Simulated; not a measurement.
# Cu4O7BeAu8Br8, PBE +U: a self-consistent calculation at fixed positions

Program: an electronic-structure code (development build), plane waves with its own PAW datasets. The cell is a crystal's, with a point defect. It was generated, and needn't be a real material.

## Input

Lengths are in Å, energies in eV and positions fractional. Keys for the starting density, mixing and convergence are left out.

```yaml
crystal:
  lattice:
    - [3.644525, 7.315089, -0.030618]
    - [7.351055, -0.031002, -0.058921]
    - [-1.764387, -1.823607, -8.243031]
  atoms:
    - { symbol: Cu, position: [0.034084, 0.987581, 0.998318] }
    - { symbol: Cu, position: [0.986196, 0.501577, 0.984112] }
    - { symbol: Cu, position: [0.494295, 0.220179, 0.99009] }
    - { symbol: Cu, position: [0.494728, 0.747992, 0.993368] }
    - { symbol: O, position: [0.248466, 0.380971, 0.999567] }
    - { symbol: O, position: [0.242946, 0.870717, 0.991895] }
    - { symbol: O, position: [0.73722, 0.121359, 0.993751] }
    - { symbol: O, position: [0.743813, 0.630948, 0.008954] }
    - { symbol: O, position: [0.979813, 0.268425, 0.98662] }
    - { symbol: O, position: [0.992803, 0.737167, 0.993294] }
    - { symbol: O, position: [0.512367, 0.007954, 0.013818] }
    - { symbol: Be, position: [0.513603, 0.490519, 0.02312] }
    - { symbol: Au, position: [0.310142, 0.136386, 0.172379] }
    - { symbol: Au, position: [0.306014, 0.657332, 0.186477] }
    - { symbol: Au, position: [0.793164, 0.376725, 0.178856] }
    - { symbol: Au, position: [0.798634, 0.890536, 0.191281] }
    - { symbol: Au, position: [0.208327, 0.099083, 0.827607] }
    - { symbol: Au, position: [0.213237, 0.592666, 0.815841] }
    - { symbol: Au, position: [0.717695, 0.324491, 0.828131] }
    - { symbol: Au, position: [0.685237, 0.876146, 0.813464] }
    - { symbol: Br, position: [0.90716, 0.475648, 0.676526] }
    - { symbol: Br, position: [0.90717, 0.955477, 0.666538] }
    - { symbol: Br, position: [0.412681, 0.218618, 0.665208] }
    - { symbol: Br, position: [0.402394, 0.711966, 0.643096] }
    - { symbol: Br, position: [0.590361, 0.290092, 0.345372] }
    - { symbol: Br, position: [0.596838, 0.772561, 0.334346] }
    - { symbol: Br, position: [0.08846, 0.027515, 0.335305] }
    - { symbol: Br, position: [0.07274, 0.52604, 0.338495] }
kpoints:
  mp_grid: { grid: [3, 3, 2], shift: [0.5, 0.5, 0.0] }
magnetization:
  spin_polarized: false
scf:
  occupations: { method: methfessel_paxton, width: 0.0946 }
  lower_state_search: "off"
hamiltonian:
  pseudopotentials: { kind: paw }
  xc: pbe
  hubbard:
    projectors: all-electron-ortho-atomic
    sites: [{ species: Cu, l: d, u_eff: 6.37 }]
total_charge: -2
basis:
  ecutwfc: 420
```

## Result

- Free energy: -157966.3623 eV per cell, -5641.6558 eV per atom (its zero depends on the PAW datasets)
- Energy extrapolated to zero smearing: -157966.3629 eV per cell
- Valence electrons: 330
- k-points at the start of the run: 10
- Spin: not polarised

Electrons near each atom are the smooth valence density's integral over a sphere (radii in Å: Cu 1.40, O 0.95, Be 1.31, Au 1.40, Br 1.40). The spheres may overlap, only waves up to 11 Å⁻¹ are summed, and the values aren't ionic charges.

| Atom | Electrons |
|---|---|
| Cu 1 | 20.38 |
| Cu 2 | 20.48 |
| Cu 3 | 21.12 |
| Cu 4 | 19.80 |
| O 5 | 5.66 |
| O 6 | 5.97 |
| O 7 | 5.69 |
| O 8 | 5.70 |
| O 9 | 5.76 |
| O 10 | 5.68 |
| O 11 | 5.96 |
| Be 12 | 2.91 |
| Au 13 | 17.79 |
| Au 14 | 17.81 |
| Au 15 | 17.90 |
| Au 16 | 17.78 |
| Au 17 | 17.83 |
| Au 18 | 17.79 |
| Au 19 | 17.90 |
| Au 20 | 17.80 |
| Br 21 | 6.14 |
| Br 22 | 6.12 |
| Br 23 | 6.11 |
| Br 24 | 6.04 |
| Br 25 | 6.08 |
| Br 26 | 6.09 |
| Br 27 | 6.11 |
| Br 28 | 6.08 |

Eigenvalues of the Hubbard occupation matrices (for one spin):

- Cu 1 3d: 0.83 0.98 0.98 0.99 1.00
- Cu 2 3d: 0.73 0.98 0.99 1.00 1.00
- Cu 3 3d: 0.85 0.98 0.99 0.99 1.00
- Cu 4 3d: 0.88 0.99 0.99 0.99 1.00

Long-wave Fourier components of the smooth valence density, as its integral over the cell times exp(-iG·r), in electrons:

| h k l | d, Å | Re | Im |
|---|---|---|---|
| 0 0 1 | 8.257 | 148 | 3.48 |
| 1 0 0 | 7.157 | -0.62 | -0.97 |
| 0 1 0 | 6.570 | 11.8 | -0.68 |
| 1 1 0 | 6.302 | -5.31 | -1.46 |
| 1 0 -1 | 6.101 | -0.38 | -4.80 |
| 1 1 -1 | 5.834 | -2.96 | -1.55 |
| 0 1 -1 | 5.369 | 5.07 | -3.44 |
| 0 1 1 | 4.940 | 13.3 | -3.48 |
| 1 0 1 | 4.908 | 4.18 | -1.14 |
| 1 1 1 | 4.458 | -10.9 | -8.34 |
| 0 0 2 | 4.129 | 11.2 | 9.31 |
| 1 -1 0 | 4.076 | -15.8 | -2.49 |
| 1 1 -2 | 3.987 | -5.66 | -6.12 |
| 2 1 -1 | 3.980 | 3.94 | -7.63 |

This state isn't known to be the ground state.
